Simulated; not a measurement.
# VO4Lu, BLYP: a self-consistent calculation at fixed positions

Program: an electronic-structure code (development build), plane waves with its own PAW datasets. The system is an isolated atom, molecule or cluster in a periodic box.

## Input

Lengths are in Å, energies in eV and positions fractional. Keys for the starting density, mixing and convergence are left out.

```yaml
crystal:
  lattice:
    - [14.18595, 0.0, 0.0]
    - [0.0, 14.18595, 0.0]
    - [0.0, 0.0, 14.18595]
  atoms:
    - { symbol: V, position: [0.5, 0.5, 0.5] }
    - { symbol: O, position: [0.5, 0.5, 0.61715559] }
    - { symbol: O, position: [0.599046946, 0.557184795, 0.459336643] }
    - { symbol: O, position: [0.400973806, 0.557148852, 0.459336643] }
    - { symbol: O, position: [0.500041503, 0.38563041, 0.459336643] }
    - { symbol: Lu, position: [0.707535827, 0.619796934, 0.367911235] }
kpoints:
  mp_grid: { grid: [1, 1, 1], shift: [0.0, 0.0, 0.0] }
magnetization:
  spin_polarized: false
scf:
  occupations: { method: fermi_dirac }
  lower_state_search: "off"
hamiltonian:
  pseudopotentials: { kind: paw }
  xc: blyp
basis:
  ecutwfc: 420
```

## Result

- Free energy: -19949.5072 eV per cell, -3324.9179 eV per atom (its zero depends on the PAW datasets)
- Energy extrapolated to zero smearing: -19949.3141 eV per cell
- Valence electrons: 62
- k-points at the start of the run: 1
- Spin: not polarised

Electrons near each atom are the smooth valence density's integral over a sphere (radii in Å: V 1.40, O 0.95, Lu 1.40). The spheres may overlap, only waves up to 11 Å⁻¹ are summed, and the values aren't ionic charges.

| Atom | Electrons |
|---|---|
| V 1 | 14.86 |
| O 2 | 5.56 |
| O 3 | 5.69 |
| O 4 | 5.50 |
| O 5 | 5.50 |
| Lu 6 | 22.59 |

Long-wave Fourier components of the smooth valence density, as its integral over the cell times exp(-iG·r), in electrons:

| h k l | d, Å | Re | Im |
|---|---|---|---|
| 0 0 1 | 14.186 | -50.9 | -18.1 |
| 0 1 0 | 14.186 | -52.0 | 16.5 |
| 1 0 0 | 14.186 | -41.0 | 22.9 |
| 0 1 1 | 10.031 | 55.2 | 1.47 |
| 0 1 -1 | 10.031 | 31.6 | -23.5 |
| 1 0 1 | 10.031 | 52.6 | -10.7 |
| 1 0 -1 | 10.031 | 19.5 | -19.7 |
| 1 1 0 | 10.031 | 21.0 | -20.1 |
| 1 -1 0 | 10.031 | 51.7 | -12.7 |
| 1 1 1 | 8.190 | -36.8 | 21.6 |
| 1 1 -1 | 8.190 | -7.32 | 4.75 |
| 1 -1 1 | 8.190 | -51.4 | -5.16 |
| 1 -1 -1 | 8.190 | -33.5 | 22.4 |
| 0 0 2 | 7.093 | 25.4 | 25.2 |

This state isn't known to be the ground state.
